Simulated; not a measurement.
# Ru2B4, a composed functional: a self-consistent calculation at fixed positions

Program: an electronic-structure code (development build), plane waves with its own PAW datasets. The cell is a known structure type with other elements put in, at an estimated volume. It was generated, and needn't be a real material.

## Input

Lengths are in Å, energies in eV and positions fractional. Keys for the starting density, mixing and convergence are left out.

```yaml
crystal:
  lattice:
    - [4.71504287, 0.0, 0.0]
    - [0.0, 2.8910345, 0.0]
    - [0.0, 0.0, 4.12314602]
  atoms:
    - { symbol: Ru, position: [0.25, 0.25, 0.1535] }
    - { symbol: Ru, position: [0.75, 0.75, 0.8465] }
    - { symbol: B, position: [0.058, 0.25, 0.632] }
    - { symbol: B, position: [0.442, 0.25, 0.632] }
    - { symbol: B, position: [0.558, 0.75, 0.368] }
    - { symbol: B, position: [0.942, 0.75, 0.368] }
kpoints:
  mp_grid: { grid: [4, 6, 5], shift: [0.5, 0.0, 0.0] }
magnetization:
  spin_polarized: false
scf:
  occupations: { method: fermi_dirac, width: 0.0579 }
  lower_state_search: "off"
hamiltonian:
  pseudopotentials: { kind: paw }
  xc: { exchange: { b88: 0.36, slater: 0.64 }, correlation: pbe }
basis:
  ecutwfc: 420
```

## Result

- Free energy: -12153.4518 eV per cell, -2025.5753 eV per atom (its zero depends on the PAW datasets)
- Energy extrapolated to zero smearing: -12153.4438 eV per cell
- Valence electrons: 44
- k-points at the start of the run: 24
- Spin: not polarised

Electrons near each atom are the smooth valence density's integral over a sphere (radii in Å: Ru 1.40, B 1.15). The spheres may overlap, only waves up to 11 Å⁻¹ are summed, and the values aren't ionic charges.

| Atom | Electrons |
|---|---|
| Ru 1 | 15.60 |
| Ru 2 | 15.60 |
| B 3 | 3.21 |
| B 4 | 3.21 |
| B 5 | 3.21 |
| B 6 | 3.21 |

Long-wave Fourier components of the smooth valence density, as its integral over the cell times exp(-iG·r), in electrons:

| h k l | d, Å | Re | Im |
|---|---|---|---|
| 0 0 1 | 4.123 | 8.40 | 0.00 |
| 1 0 1 | 3.104 | -14.8 | 0.00 |
| 1 0 -1 | 3.104 | 14.8 | 0.00 |
| 1 1 0 | 2.465 | -16.8 | 0.00 |
| 1 -1 0 | 2.465 | 16.8 | 0.00 |
| 0 1 1 | 2.367 | -9.73 | 0.00 |
| 0 1 -1 | 2.367 | 9.73 | 0.00 |
| 2 0 0 | 2.357 | -12.2 | 0.00 |
| 1 1 1 | 2.115 | -6.46 | 0.00 |
| 1 1 -1 | 2.115 | -6.46 | 0.00 |
| 1 -1 1 | 2.115 | 6.46 | 0.00 |
| 1 -1 -1 | 2.115 | 6.46 | 0.00 |
| 0 0 2 | 2.062 | -4.61 | 0.00 |
| 2 0 1 | 2.047 | -7.75 | 0.00 |

This state isn't known to be the ground state.
